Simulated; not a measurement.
# Ho2Cu2As4, PBE: a self-consistent calculation at fixed positions

Program: an electronic-structure code (development build), plane waves with its own PAW datasets. The cell is strained, with displaced atoms. It was generated, and needn't be a real material.

## Input

Lengths are in Å, energies in eV and positions fractional. Keys for the starting density, mixing and convergence are left out.

```yaml
crystal:
  lattice:
    - [3.925838, -0.013339, 0.026426]
    - [-0.013339, 3.84444, 0.035712]
    - [0.066979, 0.090517, 9.731745]
  atoms:
    - { symbol: Ho, position: [0.251758, 0.252001, 0.250712] }
    - { symbol: Ho, position: [0.690484, 0.722593, 0.759992] }
    - { symbol: Cu, position: [0.781891, 0.256392, 0.503022] }
    - { symbol: Cu, position: [0.337357, 0.762536, 0.523175] }
    - { symbol: As, position: [0.73742, 0.212363, 0.98712] }
    - { symbol: As, position: [0.295873, 0.726868, 0.018065] }
    - { symbol: As, position: [0.742965, 0.709605, 0.348601] }
    - { symbol: As, position: [0.261896, 0.260668, 0.620885] }
kpoints:
  mp_grid: { grid: [5, 5, 2], shift: [0.5, 0.5, 0.0] }
magnetization:
  spin_polarized: false
scf:
  occupations: { method: fermi_dirac }
  lower_state_search: "off"
hamiltonian:
  pseudopotentials: { kind: paw }
  xc: pbe
basis:
  ecutwfc: 420
```

## Result

- Free energy: -55313.1305 eV per cell, -6914.1413 eV per atom (its zero depends on the PAW datasets)
- Energy extrapolated to zero smearing: -55312.4713 eV per cell
- Valence electrons: 140
- k-points at the start of the run: 26
- Spin: not polarised

Electrons near each atom are the smooth valence density's integral over a sphere (radii in Å: Ho 1.40, Cu 1.40, As 1.40). The spheres may overlap, only waves up to 11 Å⁻¹ are summed, and the values aren't ionic charges.

| Atom | Electrons |
|---|---|
| Ho 1 | 19.04 |
| Ho 2 | 19.03 |
| Cu 3 | 19.15 |
| Cu 4 | 19.30 |
| As 5 | 14.04 |
| As 6 | 14.07 |
| As 7 | 14.36 |
| As 8 | 14.81 |

Long-wave Fourier components of the smooth valence density, as its integral over the cell times exp(-iG·r), in electrons:

| h k l | d, Å | Re | Im |
|---|---|---|---|
| 0 0 1 | 9.730 | -25.7 | 0.70 |
| 0 0 2 | 4.865 | 20.0 | -4.67 |
| 1 0 0 | 3.925 | -16.8 | 1.41 |
| 0 1 0 | 3.844 | -4.96 | -0.42 |
| 1 0 1 | 3.658 | -11.5 | -5.59 |
| 1 0 -1 | 3.623 | 14.4 | 7.34 |
| 0 1 1 | 3.598 | -10.8 | 3.13 |
| 0 1 -1 | 3.552 | 15.6 | 3.20 |
| 0 0 3 | 3.243 | 6.00 | 11.6 |
| 1 0 2 | 3.076 | -31.0 | 2.46 |
| 0 1 2 | 3.044 | -8.74 | -5.62 |
| 1 0 -2 | 3.035 | 25.3 | -2.23 |
| 0 1 -2 | 2.989 | 18.0 | -2.38 |
| 1 -1 0 | 2.756 | -0.17 | 14.6 |

This state isn't known to be the ground state.
